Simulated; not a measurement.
# S4GeHgCu2, a composed functional: a self-consistent calculation at fixed positions

Program: an electronic-structure code (development build), plane waves with its own PAW datasets. The cell is strained, with displaced atoms. It was generated, and needn't be a real material.

## Input

Lengths are in Å, energies in eV and positions fractional. Keys for the starting density, mixing and convergence are left out.

```yaml
crystal:
  lattice:
    - [-0.042784, 5.438894, -0.044531]
    - [5.380098, -0.042784, 0.059373]
    - [2.611623, 2.740831, -5.170067]
  atoms:
    - { symbol: S, position: [0.377487, 0.401901, 0.73987] }
    - { symbol: S, position: [0.62323, 0.12596, 0.258154] }
    - { symbol: S, position: [0.84821, 0.858895, 0.742607] }
    - { symbol: S, position: [0.145537, 0.612199, 0.248391] }
    - { symbol: Ge, position: [0.530753, 0.532539, 0.977203] }
    - { symbol: Hg, position: [0.985569, 0.047705, 0.006818] }
    - { symbol: Cu, position: [0.794009, 0.256432, 0.495268] }
    - { symbol: Cu, position: [0.260429, 0.744862, 0.507248] }
kpoints:
  mp_grid: { grid: [2, 2, 2], shift: [0, 0, 0] }
magnetization:
  spin_polarized: false
scf:
  occupations: { method: fermi_dirac, width: 0.0766 }
hamiltonian:
  pseudopotentials: { kind: paw }
  xc: { exchange: pbe, correlation: pbe, exx: { coeff: 0.109 } }
basis:
  ecutwfc: 420
```

## Result

The hybrid ran on the mesh above. Its free energy and density were then corrected to a 4×4×4 mesh, by adding the change that a PBE run showed between the two meshes.

- Free energy: -34968.4455 eV per cell, -4371.0557 eV per atom (its zero depends on the PAW datasets)
- Valence electrons: 96
- k-points at the start of the run: 8
- Spin: not polarised

Electrons near each atom are the smooth valence density's integral over a sphere (radii in Å: S 1.32, Ge 1.40, Hg 1.40, Cu 1.40). The spheres may overlap, only waves up to 11 Å⁻¹ are summed, and the values aren't ionic charges.

| Atom | Electrons |
|---|---|
| S 1 | 5.60 |
| S 2 | 5.72 |
| S 3 | 5.75 |
| S 4 | 5.50 |
| Ge 5 | 13.47 |
| Hg 6 | 18.99 |
| Cu 7 | 18.83 |
| Cu 8 | 18.87 |

Long-wave Fourier components of the smooth valence density, as its integral over the cell times exp(-iG·r), in electrons:

| h k l | d, Å | Re | Im |
|---|---|---|---|
| 0 0 1 | 5.176 | -6.50 | 1.21 |
| 1 0 1 | 4.846 | 1.71 | 1.43 |
| 0 1 0 | 4.816 | 1.83 | -1.83 |
| 1 0 0 | 4.782 | 7.20 | 3.19 |
| 0 1 1 | 4.731 | 2.41 | -5.07 |
| 1 -1 0 | 3.854 | -7.16 | 12.6 |
| 1 1 1 | 3.795 | -6.56 | -1.56 |
| 1 -1 1 | 3.132 | 50.8 | 11.9 |
| 1 1 0 | 3.066 | 49.9 | -0.71 |
| 1 1 2 | 3.054 | 51.0 | -20.9 |
| 1 -1 -1 | 3.052 | 49.8 | -11.3 |
| 1 0 2 | 2.935 | 4.07 | -1.18 |
| 0 1 -1 | 2.934 | 5.82 | 0.57 |
| 1 0 -1 | 2.893 | -0.12 | 5.40 |

This state isn't known to be the ground state.
